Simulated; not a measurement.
# Tl2K2O2, PBE: a self-consistent calculation at fixed positions

Program: an electronic-structure code (development build), plane waves with its own PAW datasets. The cell is strained, with displaced atoms. It was generated, and needn't be a real material.

## Input

Lengths are in Å, energies in eV and positions fractional. Keys for the starting density, mixing and convergence are left out.

```yaml
crystal:
  lattice:
    - [0.019384, 3.699614, 0.030483]
    - [6.610719, -1.815359, 0.004166]
    - [1.818583, -0.041182, -5.993764]
  atoms:
    - { symbol: Tl, position: [0.353084, 0.735686, 0.840177] }
    - { symbol: Tl, position: [0.657872, 0.285277, 0.152002] }
    - { symbol: K, position: [0.140342, 0.253557, 0.641671] }
    - { symbol: K, position: [0.857613, 0.767726, 0.330881] }
    - { symbol: O, position: [0.779941, 0.504058, 0.76546] }
    - { symbol: O, position: [0.259838, 0.49082, 0.24023] }
kpoints:
  mp_grid: { grid: [5, 3, 3], shift: [0.5, 0.0, 0.5] }
magnetization:
  spin_polarized: false
scf:
  occupations: { method: fermi_dirac, width: 0.0318 }
  lower_state_search: "off"
hamiltonian:
  pseudopotentials: { kind: paw }
  xc: pbe
basis:
  ecutwfc: 420
```

## Result

- Free energy: -27099.3472 eV per cell, -4516.5579 eV per atom (its zero depends on the PAW datasets)
- Energy extrapolated to zero smearing: -27099.3472 eV per cell
- Valence electrons: 56
- k-points at the start of the run: 23
- Spin: not polarised

Electrons near each atom are the smooth valence density's integral over a sphere (radii in Å: Tl 1.40, K 1.40, O 0.95). The spheres may overlap, only waves up to 11 Å⁻¹ are summed, and the values aren't ionic charges.

| Atom | Electrons |
|---|---|
| Tl 1 | 11.21 |
| Tl 2 | 11.25 |
| K 3 | 7.88 |
| K 4 | 7.86 |
| O 5 | 5.50 |
| O 6 | 5.52 |

Long-wave Fourier components of the smooth valence density, as the integral over the cell of the density times exp(-iG·r), in electrons:

| h k l | d, Å | Re | Im |
|---|---|---|---|
| 0 1 0 | 6.340 | -14.3 | -0.05 |
| 0 0 1 | 5.998 | 4.61 | -0.45 |
| 0 1 1 | 5.161 | -8.46 | 0.97 |
| 0 1 -1 | 3.841 | 2.19 | 0.44 |
| 1 0 0 | 3.565 | -1.57 | 0.30 |
| 1 -1 0 | 3.537 | -2.70 | 0.38 |
| 0 2 1 | 3.210 | 3.85 | 0.16 |
| 1 -1 -1 | 3.184 | -6.36 | 1.17 |
| 0 2 0 | 3.170 | -14.9 | 3.50 |
| 1 0 1 | 3.156 | -1.01 | 1.58 |
| 0 1 2 | 3.075 | -12.9 | -1.00 |
| 0 0 2 | 2.999 | -18.2 | -0.59 |
| 1 0 -1 | 2.981 | -14.7 | 0.64 |
| 1 -1 1 | 2.926 | -13.6 | -3.58 |

This state isn't known to be the ground state.
